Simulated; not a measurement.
# As8H24, r2SCAN: a self-consistent calculation at fixed positions

Program: an electronic-structure code (development build), plane waves with its own PAW datasets. The cell is a slab in vacuum. It was generated, and needn't be a real material.

## Input

Lengths are in Å, energies in eV and positions fractional. Keys for the starting density, mixing and convergence are left out.

```yaml
crystal:
  lattice:
    - [9.042238, 0.0, 0.0]
    - [-0.161887, -6.513922, 0.0]
    - [0.0, 0.0, 16.643835]
  atoms:
    - { symbol: As, position: [0.195737, 0.268919, 0.251634] }
    - { symbol: As, position: [0.68943, 0.299773, 0.53559] }
    - { symbol: As, position: [0.458113, 0.760314, 0.111463] }
    - { symbol: As, position: [0.944214, 0.773401, 0.394476] }
    - { symbol: As, position: [0.692351, 0.279672, 0.254826] }
    - { symbol: As, position: [0.183104, 0.284247, 0.530785] }
    - { symbol: As, position: [0.955252, 0.766317, 0.109323] }
    - { symbol: As, position: [0.441298, 0.782772, 0.391973] }
    - { symbol: H, position: [0.550092, 0.999793, 0.025245] }
    - { symbol: H, position: [0.035952, 0.027368, 0.310458] }
    - { symbol: H, position: [0.359728, 0.502352, 0.027429] }
    - { symbol: H, position: [0.85269, 0.515246, 0.310014] }
    - { symbol: H, position: [0.854874, 0.016655, 0.201112] }
    - { symbol: H, position: [0.338217, 0.039205, 0.483301] }
    - { symbol: H, position: [0.043703, 0.521968, 0.204003] }
    - { symbol: H, position: [0.523438, 0.530004, 0.484375] }
    - { symbol: H, position: [0.104875, 0.500469, 0.165829] }
    - { symbol: H, position: [0.592283, 0.537966, 0.443579] }
    - { symbol: H, position: [0.431452, 0.708832, 0.254553] }
    - { symbol: H, position: [0.93656, 0.727387, 0.528354] }
    - { symbol: H, position: [0.299721, 0.501516, 0.062168] }
    - { symbol: H, position: [0.787124, 0.529368, 0.341454] }
    - { symbol: H, position: [0.443646, 0.330454, 0.257053] }
    - { symbol: H, position: [0.937032, 0.353966, 0.530515] }
    - { symbol: H, position: [0.614849, 0.014872, 0.058382] }
    - { symbol: H, position: [0.09569, 0.031111, 0.344391] }
    - { symbol: H, position: [0.449597, 0.206329, 0.25583] }
    - { symbol: H, position: [0.927098, 0.226716, 0.537144] }
    - { symbol: H, position: [0.785515, 0.008738, 0.16789] }
    - { symbol: H, position: [0.278273, 0.032067, 0.445294] }
    - { symbol: H, position: [0.440502, 0.831501, 0.253107] }
    - { symbol: H, position: [0.936097, 0.866223, 0.533626] }
kpoints:
  mp_grid: { grid: [2, 3, 1], shift: [0.0, 0.0, 0.0] }
magnetization:
  spin_polarized: false
scf:
  occupations: { method: cold, width: 0.0111 }
  lower_state_search: "off"
hamiltonian:
  pseudopotentials: { kind: paw }
  xc: r2scan
basis:
  ecutwfc: 500
```

## Result

- Free energy: -39266.1910 eV per cell, -1227.0685 eV per atom (its zero depends on the PAW datasets)
- Energy extrapolated to zero smearing: -39266.1898 eV per cell
- Valence electrons: 144
- k-points at the start of the run: 4
- Spin: not polarised

Electrons near each atom are the smooth valence density's integral over a sphere (radii in Å: As 1.40, H 0.66). The spheres may overlap, only waves up to 11 Å⁻¹ are summed, and the values aren't ionic charges.

| Atom | Electrons |
|---|---|
| As 1 | 13.57 |
| As 2 | 13.54 |
| As 3 | 13.49 |
| As 4 | 13.50 |
| As 5 | 13.55 |
| As 6 | 13.52 |
| As 7 | 13.48 |
| As 8 | 13.52 |
| H 9 | 0.72 |
| H 10 | 0.74 |
| H 11 | 0.74 |
| H 12 | 0.72 |
| H 13 | 0.68 |
| H 14 | 0.69 |
| H 15 | 0.66 |
| H 16 | 0.62 |
| H 17 | 0.67 |
| H 18 | 0.62 |
| H 19 | 0.71 |
| H 20 | 0.65 |
| H 21 | 0.74 |
| H 22 | 0.72 |
| H 23 | 0.70 |
| H 24 | 0.68 |
| H 25 | 0.72 |
| H 26 | 0.73 |
| H 27 | 0.71 |
| H 28 | 0.68 |
| H 29 | 0.69 |
| H 30 | 0.68 |
| H 31 | 0.71 |
| H 32 | 0.64 |

Long-wave Fourier components of the smooth valence density, as its integral over the cell times exp(-iG·r), in electrons:

| h k l | d, Å | Re | Im |
|---|---|---|---|
| 0 0 1 | 16.644 | -34.2 | -72.7 |
| 1 0 0 | 9.039 | 0.26 | 0.25 |
| 0 0 2 | 8.322 | 10.6 | -11.7 |
| 1 0 1 | 7.944 | -5.01 | 0.16 |
| 1 0 -1 | 7.944 | -2.86 | -2.45 |
| 0 1 0 | 6.514 | -4.10 | 0.52 |
| 1 0 2 | 6.122 | 2.16 | -0.60 |
| 1 0 -2 | 6.122 | -0.32 | 1.17 |
| 0 1 1 | 6.066 | 17.1 | 24.0 |
| 0 1 -1 | 6.066 | -7.31 | 27.4 |
| 0 0 3 | 5.548 | -23.6 | -2.86 |
| 1 -1 0 | 5.348 | 1.67 | -1.37 |
| 1 1 0 | 5.223 | -0.01 | -2.33 |
| 0 1 2 | 5.129 | -9.07 | 17.7 |

This state isn't known to be the ground state.
